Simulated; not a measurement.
# O8P2H4Cs2, PBE: a self-consistent calculation at fixed positions

Program: an electronic-structure code (development build), plane waves with its own PAW datasets. The cell is a known structure type with other elements put in, at an estimated volume. It was generated, and needn't be a real material.

## Input

Lengths are in Å, energies in eV and positions fractional. Keys for the starting density, mixing and convergence are left out.

```yaml
crystal:
  lattice:
    - [0.0, 5.43161, 3.685881]
    - [0.0, -5.43161, 3.685881]
    - [5.496757, 0.0, -3.685881]
  atoms:
    - { symbol: O, position: [0.2758, 0.0476, 0.0566] }
    - { symbol: O, position: [0.991, 0.2192, 0.9434] }
    - { symbol: O, position: [0.9692, 0.241, 0.4434] }
    - { symbol: O, position: [0.7976, 0.5258, 0.5566] }
    - { symbol: P, position: [0.0, 0.0, 0.0] }
    - { symbol: P, position: [0.75, 0.25, 0.5] }
    - { symbol: H, position: [0.2784, 0.915, 0.9128] }
    - { symbol: H, position: [0.0022, 0.3656, 0.0872] }
    - { symbol: H, position: [0.1156, 0.2522, 0.5872] }
    - { symbol: H, position: [0.665, 0.5284, 0.4128] }
    - { symbol: Cs, position: [0.5165, 0.5165, 0.0] }
    - { symbol: Cs, position: [0.2665, 0.7665, 0.5] }
    - { symbol: O, position: [0.9748, 0.0312, 0.2292] }
    - { symbol: O, position: [0.802, 0.7456, 0.7708] }
    - { symbol: O, position: [0.4956, 0.052, 0.2708] }
    - { symbol: O, position: [0.7812, 0.2248, 0.7292] }
kpoints:
  mp_grid: { grid: [4, 4, 4], shift: [0.0, 0.0, 0.0] }
magnetization:
  spin_polarized: false
scf:
  occupations: { method: fermi_dirac, width: 0.0841 }
  lower_state_search: "off"
hamiltonian:
  pseudopotentials: { kind: paw }
  xc: pbe
basis:
  ecutwfc: 420
```

## Result

- Free energy: -17444.8473 eV per cell, -1090.3030 eV per atom (its zero depends on the PAW datasets)
- Energy extrapolated to zero smearing: -17444.8406 eV per cell
- Valence electrons: 80
- k-points at the start of the run: 18
- Spin: not polarised

Electrons near each atom are the smooth valence density's integral over a sphere (radii in Å: O 0.95, P 1.39, H 0.66, Cs 1.40). The spheres may overlap, only waves up to 11 Å⁻¹ are summed, and the values aren't ionic charges.

| Atom | Electrons |
|---|---|
| O 1 | 5.96 |
| O 2 | 5.96 |
| O 3 | 5.96 |
| O 4 | 5.96 |
| P 5 | 9.22 |
| P 6 | 9.22 |
| H 7 | 0.81 |
| H 8 | 0.81 |
| H 9 | 0.81 |
| H 10 | 0.81 |
| Cs 11 | 6.70 |
| Cs 12 | 6.70 |
| O 13 | 5.93 |
| O 14 | 5.93 |
| O 15 | 5.93 |
| O 16 | 5.93 |

Long-wave Fourier components of the smooth valence density, as its integral over the cell times exp(-iG·r), in electrons:

| h k l | d, Å | Re | Im |
|---|---|---|---|
| 1 0 0 | 5.334 | 12.0 | 10.2 |
| 0 1 0 | 5.334 | 10.2 | -12.0 |
| 0 1 -1 | 5.334 | 12.0 | 10.2 |
| 1 0 -1 | 5.334 | 10.2 | -12.0 |
| 1 -1 1 | 3.864 | 17.9 | 0.00 |
| 1 -1 -1 | 3.864 | 17.9 | 0.00 |
| 0 1 1 | 3.141 | 4.35 | -12.1 |
| 1 0 1 | 3.141 | -12.1 | -4.35 |
| 1 0 -2 | 3.141 | 4.35 | -12.1 |
| 0 1 -2 | 3.141 | -12.1 | -4.35 |
| 2 -1 0 | 3.117 | 6.29 | 13.8 |
| 1 -2 0 | 3.117 | -13.8 | -6.29 |
| 1 -2 1 | 3.117 | 6.29 | -13.8 |
| 2 -1 -1 | 3.117 | -13.8 | 6.29 |

This state isn't known to be the ground state.
